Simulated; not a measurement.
# Cl2O2Sc2, HSE06: a self-consistent calculation at fixed positions

Program: an electronic-structure code (development build), plane waves with its own PAW datasets. The cell is a known structure type with other elements put in, at an estimated volume, with no exact symmetry. It was generated, and needn't be a real material.

## Input

Lengths are in Å, energies in eV and positions fractional. Keys for the starting density, mixing and convergence are left out.

```yaml
crystal:
  lattice:
    - [3.48710231, -0.03295882, 0.03030081]
    - [-0.03670734, 3.81902092, -0.08704137]
    - [0.07424823, -0.19150376, 8.58406016]
  atoms:
    - { symbol: Cl, position: [0.225892, 0.224443, 0.173051] }
    - { symbol: Cl, position: [0.753658, 0.733825, 0.828313] }
    - { symbol: O, position: [0.756801, 0.756652, 0.460233] }
    - { symbol: O, position: [0.209159, 0.254881, 0.525085] }
    - { symbol: Sc, position: [0.751541, 0.270279, 0.402291] }
    - { symbol: Sc, position: [0.253694, 0.786948, 0.610203] }
kpoints:
  mp_grid: { grid: [4, 3, 1], shift: [0, 0, 0] }
magnetization:
  spin_polarized: false
scf:
  occupations: { method: cold, width: 0.0851 }
hamiltonian:
  pseudopotentials: { kind: paw }
  xc: hse06
basis:
  ecutwfc: 420
```

## Result

The hybrid ran on the mesh above. Its free energy and density were then corrected to a 5×5×2 mesh, by adding the change that a PBE run showed between the two meshes.

- Free energy: -7579.6168 eV per cell, -1263.2695 eV per atom (its zero depends on the PAW datasets)
- Valence electrons: 48
- k-points at the start of the run: 7
- Spin: not polarised

Electrons near each atom are the smooth valence density's integral over a sphere (radii in Å: Cl 1.28, O 0.95, Sc 1.40). The spheres may overlap, only waves up to 11 Å⁻¹ are summed, and the values aren't ionic charges.

| Atom | Electrons |
|---|---|
| Cl 1 | 6.24 |
| Cl 2 | 6.24 |
| O 3 | 5.86 |
| O 4 | 5.88 |
| Sc 5 | 10.27 |
| Sc 6 | 9.85 |

Long-wave Fourier components of the smooth valence density, as its integral over the cell times exp(-iG·r), in electrons:

| h k l | d, Å | Re | Im |
|---|---|---|---|
| 0 0 1 | 8.577 | -21.1 | -0.03 |
| 0 0 2 | 4.288 | 8.19 | 0.60 |
| 0 1 0 | 3.816 | 1.06 | -0.12 |
| 0 1 -1 | 3.546 | 13.5 | 0.12 |
| 1 0 0 | 3.486 | 2.16 | 0.23 |
| 0 1 1 | 3.430 | -14.0 | 1.00 |
| 1 0 1 | 3.249 | 1.92 | -0.81 |
| 1 0 -1 | 3.211 | -4.00 | 0.06 |
| 0 1 -2 | 2.916 | -2.68 | 1.39 |
| 0 0 3 | 2.859 | -9.31 | -1.48 |
| 0 1 2 | 2.789 | 2.62 | -3.77 |
| 1 0 2 | 2.728 | -18.5 | 0.30 |
| 1 0 -2 | 2.683 | 19.8 | 1.08 |
| 1 -1 0 | 2.598 | 2.78 | -0.95 |

This state isn't known to be the ground state.
